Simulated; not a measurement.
# YN, a composed functional: a self-consistent calculation at fixed positions

Program: an electronic-structure code (development build), plane waves with its own PAW datasets. The cell matches entry 9008768 of the Crystallography Open Database, at 1.018 times its volume per atom.

## Input

Lengths are in Å, energies in eV and positions fractional. Keys for the starting density, mixing and convergence are left out.

```yaml
crystal:
  lattice:
    - [0.0, 2.45301947, 2.45301947]
    - [2.45301947, 0.0, 2.45301947]
    - [2.45301947, 2.45301947, 0.0]
  atoms:
    - { symbol: "Y", position: [0.0, 0.0, 0.0] }
    - { symbol: "N", position: [0.5, 0.5, 0.5] }
kpoints:
  mp_grid: { grid: [6, 6, 6], shift: [0.0, 0.0, 0.0] }
magnetization:
  spin_polarized: false
scf:
  occupations: { method: fermi_dirac, width: 0.0996 }
  lower_state_search: "off"
hamiltonian:
  pseudopotentials: { kind: paw }
  xc: { exchange: { pbe: 0.41, rpbe: 0.59 }, correlation: vwn5 }
basis:
  ecutwfc: 420
```

## Result

- Free energy: -4291.7405 eV per cell, -2145.8703 eV per atom (its zero depends on the PAW datasets)
- Energy extrapolated to zero smearing: -4291.7395 eV per cell
- Valence electrons: 16
- k-points at the start of the run: 16
- Spin: not polarised

Electrons near each atom are the smooth valence density's integral over a sphere (radii in Å: Y 1.40, N 1.02). The spheres may overlap, only waves up to 11 Å⁻¹ are summed, and the values aren't ionic charges.

| Atom | Electrons |
|---|---|
| Y 1 | 9.02 |
| N 2 | 4.90 |

Long-wave Fourier components of the smooth valence density, as its integral over the cell times exp(-iG·r), in electrons:

| h k l | d, Å | Re | Im |
|---|---|---|---|
| 0 0 1 | 2.833 | 1.56 | 0.00 |
| 0 1 0 | 2.833 | 1.56 | 0.00 |
| 1 0 0 | 2.833 | 1.56 | 0.00 |
| 1 1 1 | 2.833 | 1.56 | 0.00 |
| 0 1 1 | 2.453 | 7.05 | 0.00 |
| 1 0 1 | 2.453 | 7.05 | 0.00 |
| 1 1 0 | 2.453 | 7.05 | 0.00 |
| 0 1 -1 | 1.734 | 3.52 | 0.00 |
| 1 0 -1 | 1.734 | 3.52 | 0.00 |
| 1 1 2 | 1.734 | 3.52 | 0.00 |
| 1 2 1 | 1.734 | 3.52 | 0.00 |
| 1 -1 0 | 1.734 | 3.52 | 0.00 |
| 2 1 1 | 1.734 | 3.52 | 0.00 |
| 0 1 2 | 1.479 | 0.26 | 0.00 |

This state isn't known to be the ground state.
